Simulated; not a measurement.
# PdHgBr6Cs2, PBE: a self-consistent calculation at fixed positions

Program: an electronic-structure code (development build), plane waves with its own PAW datasets. The cell is a known structure type with other elements put in, at an estimated volume. It was generated, and needn't be a real material.

## Input

Lengths are in Å, energies in eV and positions fractional. Keys for the starting density, mixing and convergence are left out.

```yaml
crystal:
  lattice:
    - [0.0, 7.566849, 0.0]
    - [7.566849, 0.0, 0.0]
    - [3.783425, 3.783425, -5.535651]
  atoms:
    - { symbol: Pd, position: [0.0, 0.0, 0.0] }
    - { symbol: Hg, position: [0.5, 0.5, 0.0] }
    - { symbol: Br, position: [0.288, 0.288, 0.424] }
    - { symbol: Br, position: [0.712, 0.712, 0.576] }
    - { symbol: Cs, position: [0.75, 0.25, 0.5] }
    - { symbol: Cs, position: [0.25, 0.75, 0.5] }
    - { symbol: Br, position: [0.218, 0.218, 0.0] }
    - { symbol: Br, position: [0.218, 0.782, 0.0] }
    - { symbol: Br, position: [0.782, 0.782, 0.0] }
    - { symbol: Br, position: [0.782, 0.218, 0.0] }
kpoints:
  mp_grid: { grid: [3, 3, 3], shift: [0.0, 0.0, 0.0] }
magnetization:
  spin_polarized: false
scf:
  occupations: { method: fermi_dirac, width: 0.0202 }
  lower_state_search: "off"
hamiltonian:
  pseudopotentials: { kind: paw }
  xc: pbe
basis:
  ecutwfc: 420
```

## Result

- Free energy: -48835.9754 eV per cell, -4883.5975 eV per atom (its zero depends on the PAW datasets)
- Energy extrapolated to zero smearing: -48835.9754 eV per cell
- Valence electrons: 98
- k-points at the start of the run: 6
- Spin: not polarised

Electrons near each atom are the smooth valence density's integral over a sphere (radii in Å: Pd 1.40, Hg 1.40, Br 1.40, Cs 1.40). The spheres may overlap, only waves up to 11 Å⁻¹ are summed, and the values aren't ionic charges.

| Atom | Electrons |
|---|---|
| Pd 1 | 17.65 |
| Hg 2 | 18.74 |
| Br 3 | 6.19 |
| Br 4 | 6.19 |
| Cs 5 | 6.68 |
| Cs 6 | 6.68 |
| Br 7 | 6.21 |
| Br 8 | 6.21 |
| Br 9 | 6.21 |
| Br 10 | 6.21 |

Long-wave Fourier components of the smooth valence density, as its integral over the cell times exp(-iG·r), in electrons:

| h k l | d, Å | Re | Im |
|---|---|---|---|
| 0 1 1 | 6.247 | 0.36 | 0.00 |
| 1 0 1 | 6.247 | 0.36 | 0.00 |
| 0 1 0 | 6.247 | 0.36 | 0.00 |
| 1 0 0 | 6.247 | 0.36 | 0.00 |
| 0 0 1 | 5.536 | 32.4 | 0.00 |
| 1 1 1 | 5.351 | 31.6 | 0.00 |
| 1 -1 0 | 5.351 | 31.6 | 0.00 |
| 1 1 2 | 3.847 | 30.5 | 0.00 |
| 1 -1 1 | 3.847 | 30.5 | 0.00 |
| 1 -1 -1 | 3.847 | 30.5 | 0.00 |
| 1 1 0 | 3.847 | 30.5 | 0.00 |
| 0 2 1 | 3.783 | 29.8 | 0.00 |
| 2 0 1 | 3.783 | 29.8 | 0.00 |
| 0 1 2 | 3.317 | 6.22 | 0.00 |

This state isn't known to be the ground state.
